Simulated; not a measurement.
# Sn4Sr2Cu2, a composed functional: a self-consistent calculation at fixed positions

Program: an electronic-structure code (development build), plane waves with its own PAW datasets. The cell matches entry 7221228 of the Crystallography Open Database, at 1.028 times its volume per atom.

## Input

Lengths are in Å, energies in eV and positions fractional. Keys for the starting density, mixing and convergence are left out.

```yaml
crystal:
  lattice:
    - [4.612896, 0.0, 0.0]
    - [2.306448, -9.866752, 0.0]
    - [0.0, 0.0, -4.562427]
  atoms:
    - { symbol: Sn, position: [0.042, 0.916, 0.75] }
    - { symbol: Sn, position: [0.958, 0.084, 0.25] }
    - { symbol: Sr, position: [0.391, 0.218, 0.75] }
    - { symbol: Sr, position: [0.609, 0.782, 0.25] }
    - { symbol: Sn, position: [0.751, 0.498, 0.75] }
    - { symbol: Sn, position: [0.249, 0.502, 0.25] }
    - { symbol: Cu, position: [0.174, 0.652, 0.75] }
    - { symbol: Cu, position: [0.826, 0.348, 0.25] }
kpoints:
  mp_grid: { grid: [3, 1, 3], shift: [0, 0, 0] }
magnetization:
  spin_polarized: false
scf:
  occupations: { method: fermi_dirac }
hamiltonian:
  pseudopotentials: { kind: paw }
  xc: { preset: r2scan0, exx: 0.271 }
basis:
  ecutwfc: 500
```

## Result

The hybrid ran on the mesh above. Its free energy and density were then corrected to a 4×2×4 mesh, by adding the change that an r2SCAN run showed between the two meshes.

- Free energy: -44525.4421 eV per cell, -5565.6803 eV per atom (its zero depends on the PAW datasets)
- Valence electrons: 114
- k-points at the start of the run: 4
- Spin: not polarised

Electrons near each atom are the smooth valence density's integral over a sphere (radii in Å: Sn 1.40, Sr 1.40, Cu 1.40). The spheres may overlap, only waves up to 11 Å⁻¹ are summed, and the values aren't ionic charges.

| Atom | Electrons |
|---|---|
| Sn 1 | 12.35 |
| Sn 2 | 12.35 |
| Sr 3 | 7.98 |
| Sr 4 | 7.98 |
| Sn 5 | 12.28 |
| Sn 6 | 12.28 |
| Cu 7 | 18.54 |
| Cu 8 | 18.54 |

Long-wave Fourier components of the smooth valence density, as its integral over the cell times exp(-iG·r), in electrons:

| h k l | d, Å | Re | Im |
|---|---|---|---|
| 0 1 0 | 9.867 | -21.3 | 0.00 |
| 0 2 0 | 4.933 | 8.91 | 0.00 |
| 1 0 0 | 4.492 | 25.9 | 0.00 |
| 1 1 0 | 4.492 | 25.9 | 0.00 |
| 0 1 1 | 4.141 | -24.8 | 0.00 |
| 0 1 -1 | 4.141 | 24.8 | 0.00 |
| 1 2 0 | 3.777 | -13.1 | 0.00 |
| 1 -1 0 | 3.777 | -13.1 | 0.00 |
| 0 2 1 | 3.350 | 16.9 | 0.00 |
| 0 2 -1 | 3.350 | -16.9 | 0.00 |
| 0 3 0 | 3.289 | 5.97 | 0.00 |
| 1 0 1 | 3.201 | 20.2 | 0.00 |
| 1 0 -1 | 3.201 | -20.2 | 0.00 |
| 1 1 1 | 3.201 | -20.2 | 0.00 |

This state isn't known to be the ground state.
